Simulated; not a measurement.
# Tl6In2, a composed functional: a self-consistent calculation at fixed positions

Program: an electronic-structure code (development build), plane waves with its own PAW datasets. The cell is a known structure type with other elements put in, at an estimated volume, with no exact symmetry. It was generated, and needn't be a real material.

## Input

Lengths are in Å, energies in eV and positions fractional. Keys for the starting density, mixing and convergence are left out.

```yaml
crystal:
  lattice:
    - [6.73847632, -0.10418364, 0.05652107]
    - [-0.08344797, 5.17993251, -0.06930256]
    - [0.04909895, -0.07516124, 5.62662756]
  atoms:
    - { symbol: Tl, position: [0.00201, 0.237661, 0.684094] }
    - { symbol: Tl, position: [0.501836, 0.271801, 0.669665] }
    - { symbol: Tl, position: [0.500574, 0.755452, 0.344423] }
    - { symbol: Tl, position: [0.990848, 0.767607, 0.344155] }
    - { symbol: Tl, position: [0.243715, 0.731842, 0.818583] }
    - { symbol: Tl, position: [0.754404, 0.282156, 0.156238] }
    - { symbol: In, position: [0.241368, 0.241528, 0.171558] }
    - { symbol: In, position: [0.761973, 0.754206, 0.846713] }
kpoints:
  mp_grid: { grid: [3, 4, 3], shift: [0.0, 0.0, 0.0] }
magnetization:
  spin_polarized: false
scf:
  occupations: { method: fermi_dirac }
  lower_state_search: "off"
hamiltonian:
  pseudopotentials: { kind: paw }
  xc: { exchange: slater, correlation: lyp }
basis:
  ecutwfc: 420
```

## Result

- Free energy: -77009.9361 eV per cell, -9626.2420 eV per atom (its zero depends on the PAW datasets)
- Energy extrapolated to zero smearing: -77009.8596 eV per cell
- Valence electrons: 104
- k-points at the start of the run: 19
- Spin: not polarised

Electrons near each atom are the smooth valence density's integral over a sphere (radii in Å: Tl 1.40, In 1.40). The spheres may overlap, only waves up to 11 Å⁻¹ are summed, and the values aren't ionic charges.

| Atom | Electrons |
|---|---|
| Tl 1 | 11.36 |
| Tl 2 | 11.33 |
| Tl 3 | 11.32 |
| Tl 4 | 11.35 |
| Tl 5 | 11.33 |
| Tl 6 | 11.34 |
| In 7 | 11.42 |
| In 8 | 11.46 |

Long-wave Fourier components of the smooth valence density, as its integral over the cell times exp(-iG·r), in electrons:

| h k l | d, Å | Re | Im |
|---|---|---|---|
| 1 0 0 | 6.735 | 2.21 | 0.66 |
| 0 0 1 | 5.625 | 0.40 | 1.55 |
| 0 1 0 | 5.177 | -1.50 | 0.21 |
| 1 0 1 | 4.353 | 1.98 | 2.54 |
| 1 0 -1 | 4.283 | 1.51 | 1.26 |
| 1 -1 0 | 4.168 | 4.14 | -1.20 |
| 1 1 0 | 4.044 | 0.97 | -0.81 |
| 0 1 -1 | 3.860 | -0.81 | -1.09 |
| 0 1 1 | 3.760 | -2.03 | -3.31 |
| 1 -1 1 | 3.400 | -1.74 | -0.77 |
| 2 0 0 | 3.368 | -0.96 | 0.62 |
| 1 1 -1 | 3.300 | 1.55 | -3.48 |
| 1 -1 -1 | 3.299 | 1.40 | 0.37 |
| 1 1 1 | 3.267 | -5.56 | 1.48 |

This state isn't known to be the ground state.
